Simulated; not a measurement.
# Pd3RbSe2, a composed functional: a self-consistent calculation at fixed positions

Program: an electronic-structure code (development build), plane waves with its own PAW datasets. The cell is a known structure type with other elements put in, then strained and with its atoms displaced. It was generated, and needn't be a real material.

## Input

Lengths are in Å, energies in eV and positions fractional. Keys for the starting density, mixing and convergence are left out.

```yaml
crystal:
  lattice:
    - [6.041055, 0.039713, -0.050107]
    - [-2.986136, 5.243696, 0.045159]
    - [-0.042827, 0.019844, 5.198524]
  atoms:
    - { symbol: Pd, position: [0.514443, 0.002938, 0.997111] }
    - { symbol: Pd, position: [0.003988, 0.506339, 0.981485] }
    - { symbol: Pd, position: [0.495009, 0.508888, 0.979015] }
    - { symbol: Rb, position: [0.002868, 0.018284, 0.493827] }
    - { symbol: Se, position: [0.667192, 0.350697, 0.301781] }
    - { symbol: Se, position: [0.310866, 0.641729, 0.669738] }
kpoints:
  mp_grid: { grid: [4, 4, 4], shift: [0.0, 0.5, 0.0] }
magnetization:
  spin_polarized: false
scf:
  occupations: { method: cold, width: 0.0225 }
  lower_state_search: "off"
hamiltonian:
  pseudopotentials: { kind: paw }
  xc: { exchange: { b88: 0.2, rpw86: 0.8 }, correlation: pbe }
basis:
  ecutwfc: 420
```

## Result

- Free energy: -35334.2379 eV per cell, -5889.0397 eV per atom (its zero depends on the PAW datasets)
- Energy extrapolated to zero smearing: -35334.2379 eV per cell
- Valence electrons: 95
- k-points at the start of the run: 32
- Spin: not polarised

Electrons near each atom are the smooth valence density's integral over a sphere (radii in Å: Pd 1.40, Rb 1.40, Se 1.40). The spheres may overlap, only waves up to 11 Å⁻¹ are summed, and the values aren't ionic charges.

| Atom | Electrons |
|---|---|
| Pd 1 | 17.14 |
| Pd 2 | 17.27 |
| Pd 3 | 17.32 |
| Rb 4 | 7.45 |
| Se 5 | 15.15 |
| Se 6 | 15.26 |

Long-wave Fourier components of the smooth valence density, as its integral over the cell times exp(-iG·r), in electrons:

| h k l | d, Å | Re | Im |
|---|---|---|---|
| 1 0 0 | 5.269 | -20.9 | -0.42 |
| 0 1 0 | 5.263 | -25.8 | 0.01 |
| 1 -1 0 | 5.209 | -21.2 | 2.32 |
| 0 0 1 | 5.198 | 28.2 | 2.83 |
| 1 0 -1 | 3.720 | -34.3 | 1.51 |
| 1 -1 -1 | 3.713 | 5.88 | 0.60 |
| 0 1 1 | 3.713 | -30.0 | -2.96 |
| 0 1 -1 | 3.684 | 5.52 | 3.32 |
| 1 0 1 | 3.681 | 5.66 | 3.75 |
| 1 -1 1 | 3.647 | -33.8 | -0.87 |
| 1 1 0 | 3.051 | 13.9 | 3.21 |
| 2 -1 0 | 3.020 | 14.0 | -0.34 |
| 1 -2 0 | 3.017 | 13.8 | 0.90 |
| 2 0 0 | 2.635 | 22.2 | -3.55 |

This state isn't known to be the ground state.
